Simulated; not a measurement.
# C2Ni4B4Ce2, PBE +U: a self-consistent calculation at fixed positions

Program: an electronic-structure code (development build), plane waves with its own PAW datasets. The cell is a known structure type with other elements put in, at an estimated volume. It was generated, and needn't be a real material.

## Input

Lengths are in Å, energies in eV and positions fractional. Keys for the starting density, mixing and convergence are left out.

```yaml
crystal:
  lattice:
    - [3.75004699, 3.75004699, 0.0]
    - [5.62507049, 1.8750235, -4.96493319]
    - [1.8750235, 5.62507049, -4.96493319]
  atoms:
    - { symbol: C, position: [0.0, 0.0, 0.0] }
    - { symbol: C, position: [0.5, 0.5, 0.5] }
    - { symbol: Ni, position: [0.25, 0.0, 0.5], spin: 2.0 }
    - { symbol: Ni, position: [0.75, 0.5, 0.0], spin: 2.0 }
    - { symbol: Ni, position: [0.25, 0.5, 0.0], spin: 2.0 }
    - { symbol: Ni, position: [0.75, 0.0, 0.5], spin: 2.0 }
    - { symbol: B, position: [0.29544, 0.85228, 0.85228] }
    - { symbol: B, position: [0.79544, 0.35228, 0.35228] }
    - { symbol: B, position: [0.20456, 0.64772, 0.64772] }
    - { symbol: B, position: [0.70456, 0.14772, 0.14772] }
    - { symbol: Ce, position: [0.0, 0.5, 0.5], spin: 1.0 }
    - { symbol: Ce, position: [0.5, 0.0, 0.0], spin: 1.0 }
kpoints:
  mp_grid: { grid: [5, 4, 4], shift: [0.0, 0.0, 0.0] }
magnetization:
  spin_polarized: true
scf:
  occupations: { method: cold, width: 0.0182 }
hamiltonian:
  pseudopotentials: { kind: paw }
  xc: pbe
  hubbard:
    projectors: all-electron-ortho-atomic
    sites:
      - { species: Ce, l: f, u_eff: 3.42 }
      - { species: Ni, l: d, u_eff: 3.49 }
basis:
  ecutwfc: 420
```

## Result

- Free energy: -37632.3788 eV per cell, -3136.0316 eV per atom (its zero depends on the PAW datasets)
- Energy extrapolated to zero smearing: -37632.3788 eV per cell
- Valence electrons: 116
- k-points at the start of the run: 42 (the crystal's symmetry wasn't imposed)
- Spin: collinear
- Total spin moment of the cell: about 2.1 μB

Electrons near each atom are the smooth valence density's integral over a sphere (radii in Å: C 1.06, Ni 1.38, B 1.15, Ce 1.40). The spheres may overlap, only waves up to 11 Å⁻¹ are summed, and the values aren't ionic charges. The spin moments are the program's own, from other spheres that don't overlap.

| Atom | Electrons | Spin moment, μB |
|---|---|---|
| C 1 | 4.24 | -0.01 |
| C 2 | 4.24 | -0.01 |
| Ni 3 | 18.06 | 0.02 |
| Ni 4 | 18.06 | 0.02 |
| Ni 5 | 18.06 | 0.02 |
| Ni 6 | 18.06 | 0.02 |
| B 7 | 3.32 | 0.00 |
| B 8 | 3.32 | 0.00 |
| B 9 | 3.32 | 0.00 |
| B 10 | 3.32 | 0.00 |
| Ce 11 | 9.46 | 0.91 |
| Ce 12 | 9.46 | 0.91 |

Long-wave Fourier components of the smooth valence density, as its integral over the cell times exp(-iG·r), in electrons:

| h k l | d, Å | Re | Im |
|---|---|---|---|
| 0 1 1 | 4.965 | -44.2 | 0.00 |
| 1 1 2 | 3.508 | -1.96 | 0.00 |
| 1 2 1 | 3.508 | -1.96 | 0.00 |
| 1 0 1 | 3.508 | -1.96 | 0.00 |
| 1 1 0 | 3.508 | -1.96 | 0.00 |
| 0 1 -1 | 2.652 | -35.3 | 0.00 |
| 2 2 2 | 2.652 | -35.3 | 0.00 |
| 0 2 2 | 2.482 | 56.1 | 0.00 |
| 1 2 3 | 2.482 | -5.87 | 0.00 |
| 1 3 2 | 2.482 | -5.92 | 0.00 |
| 1 -1 0 | 2.482 | -5.88 | 0.00 |
| 1 0 -1 | 2.482 | -5.92 | 0.00 |
| 2 3 3 | 2.339 | 55.2 | 0.00 |
| 0 0 2 | 2.339 | 55.2 | 0.00 |

This state isn't known to be the ground state. An open f shell has many self-consistent states, and a run often ends in a higher one.
